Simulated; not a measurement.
# Fe5Sm, r2SCAN: a self-consistent calculation at fixed positions

Program: an electronic-structure code (development build), plane waves with its own PAW datasets. The cell is a known structure type with other elements put in, at an estimated volume. It was generated, and needn't be a real material.

## Input

Lengths are in Å, energies in eV and positions fractional. Keys for the starting density, mixing and convergence are left out.

```yaml
crystal:
  lattice:
    - [2.460271, 4.261311, 0.0]
    - [-2.460271, 4.261311, 0.0]
    - [0.0, 0.0, 4.117189]
  atoms:
    - { symbol: Fe, position: [0.3333, 0.3334, 0.0] }
    - { symbol: Fe, position: [0.6666, 0.6667, 0.0] }
    - { symbol: Fe, position: [0.5, 0.5, 0.5] }
    - { symbol: Fe, position: [0.5, 0.0, 0.5] }
    - { symbol: Fe, position: [0.0, 0.5, 0.5] }
    - { symbol: Sm, position: [0.0, 0.0, 0.0] }
kpoints:
  mp_grid: { grid: [4, 4, 5], shift: [0.0, 0.0, 0.0] }
magnetization:
  spin_polarized: false
scf:
  occupations: { method: fermi_dirac }
  lower_state_search: standard
hamiltonian:
  pseudopotentials: { kind: paw }
  xc: r2scan
basis:
  ecutwfc: 500
```

## Result

- Free energy: -30677.6397 eV per cell, -5112.9399 eV per atom (its zero depends on the PAW datasets)
- Energy extrapolated to zero smearing: -30677.3348 eV per cell
- Valence electrons: 96
- k-points at the start of the run: 42 (the crystal's symmetry wasn't imposed)
- Spin: not polarised

Electrons near each atom are the smooth valence density's integral over a sphere (radii in Å: Fe 1.40, Sm 1.40). The spheres may overlap, only waves up to 11 Å⁻¹ are summed, and the values aren't ionic charges.

| Atom | Electrons |
|---|---|
| Fe 1 | 15.91 |
| Fe 2 | 15.91 |
| Fe 3 | 15.96 |
| Fe 4 | 15.96 |
| Fe 5 | 15.96 |
| Sm 6 | 13.79 |

Long-wave Fourier components of the smooth valence density, as its integral over the cell times exp(-iG·r), in electrons:

| h k l | d, Å | Re | Im |
|---|---|---|---|
| 0 1 0 | 4.261 | -15.4 | 0.00 |
| 1 0 0 | 4.261 | -15.4 | 0.00 |
| 1 1 0 | 4.261 | -15.4 | 0.00 |
| 0 0 1 | 4.117 | -2.08 | 0.00 |
| 0 1 1 | 2.961 | 8.50 | 0.00 |
| 0 1 -1 | 2.961 | 8.50 | 0.00 |
| 1 0 1 | 2.961 | 8.50 | 0.00 |
| 1 0 -1 | 2.961 | 8.50 | 0.00 |
| 1 1 1 | 2.961 | 8.51 | 0.00 |
| 1 1 -1 | 2.961 | 8.51 | 0.00 |
| 1 -1 0 | 2.460 | 16.8 | 0.01 |
| 1 2 0 | 2.460 | 16.8 | -0.01 |
| 2 1 0 | 2.460 | 16.8 | 0.01 |
| 0 2 0 | 2.131 | 23.3 | 0.01 |

This state isn't known to be the ground state.
